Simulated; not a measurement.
# I3CsGePb2Ni3S2, r2SCAN: a self-consistent calculation at fixed positions

Program: an electronic-structure code (development build), plane waves with its own PAW datasets. The cell is a stack of two films. It was generated, and needn't be a real material.

## Input

Lengths are in Å, energies in eV and positions fractional. Keys for the starting density, mixing and convergence are left out.

```yaml
crystal:
  lattice:
    - [5.869913, -0.015261, 0.050793]
    - [0.08862, -5.87355, 0.054592]
    - [0.09659, -0.102624, 11.102464]
  atoms:
    - { symbol: I, position: [0.807421, 0.137647, 0.421142] }
    - { symbol: I, position: [0.268585, 0.155606, 0.13697] }
    - { symbol: I, position: [0.275669, 0.652922, 0.428226] }
    - { symbol: Cs, position: [0.782488, 0.631664, 0.137435] }
    - { symbol: Ge, position: [0.314918, 0.189297, 0.443731] }
    - { symbol: Pb, position: [0.541719, 0.32916, 0.885419] }
    - { symbol: Pb, position: [0.03552, 0.843948, 0.88065] }
    - { symbol: Ni, position: [0.785648, 0.594101, 0.703729] }
    - { symbol: Ni, position: [0.545736, 0.83392, 0.874602] }
    - { symbol: Ni, position: [0.289011, 0.651435, 0.72207] }
    - { symbol: S, position: [0.523914, 0.935161, 0.678455] }
    - { symbol: S, position: [0.026146, 0.286487, 0.729164] }
kpoints:
  mp_grid: { grid: [3, 3, 2], shift: [0.0, 0.0, 0.0] }
magnetization:
  spin_polarized: false
scf:
  occupations: { method: cold, width: 0.029 }
  lower_state_search: "off"
hamiltonian:
  pseudopotentials: { kind: paw }
  xc: r2scan
basis:
  ecutwfc: 500
```

## Result

- Free energy: -75763.5798 eV per cell, -6313.6316 eV per atom (its zero depends on the PAW datasets)
- Energy extrapolated to zero smearing: -75763.5798 eV per cell
- Valence electrons: 168
- k-points at the start of the run: 10
- Spin: not polarised

Electrons near each atom are the smooth valence density's integral over a sphere (radii in Å: I 1.40, Cs 1.40, Ge 1.40, Pb 1.40, Ni 1.38, S 1.32). The spheres may overlap, only waves up to 11 Å⁻¹ are summed, and the values aren't ionic charges.

| Atom | Electrons |
|---|---|
| I 1 | 15.07 |
| I 2 | 15.08 |
| I 3 | 15.09 |
| Cs 4 | 6.68 |
| Ge 5 | 12.40 |
| Pb 6 | 11.88 |
| Pb 7 | 11.97 |
| Ni 8 | 17.34 |
| Ni 9 | 17.47 |
| Ni 10 | 17.50 |
| S 11 | 5.28 |
| S 12 | 5.15 |

Long-wave Fourier components of the smooth valence density, as its integral over the cell times exp(-iG·r), in electrons:

| h k l | d, Å | Re | Im |
|---|---|---|---|
| 0 0 1 | 11.100 | -5.08 | 37.1 |
| 0 1 0 | 5.873 | -1.17 | 15.7 |
| 1 0 0 | 5.868 | -18.5 | -15.0 |
| 0 0 2 | 5.550 | -11.7 | 30.2 |
| 0 1 1 | 5.231 | -30.5 | -9.31 |
| 1 0 1 | 5.225 | -21.1 | -2.76 |
| 0 1 -1 | 5.152 | 45.8 | 27.0 |
| 1 0 -1 | 5.152 | 4.45 | 17.4 |
| 1 1 0 | 4.188 | -2.71 | -4.62 |
| 1 -1 0 | 4.115 | -0.89 | -0.26 |
| 0 1 2 | 4.071 | 15.8 | -6.47 |
| 1 0 2 | 4.067 | -5.95 | -19.2 |
| 1 0 -2 | 3.998 | -0.33 | 7.54 |
| 0 1 -2 | 3.997 | 24.0 | -38.0 |

This state isn't known to be the ground state.
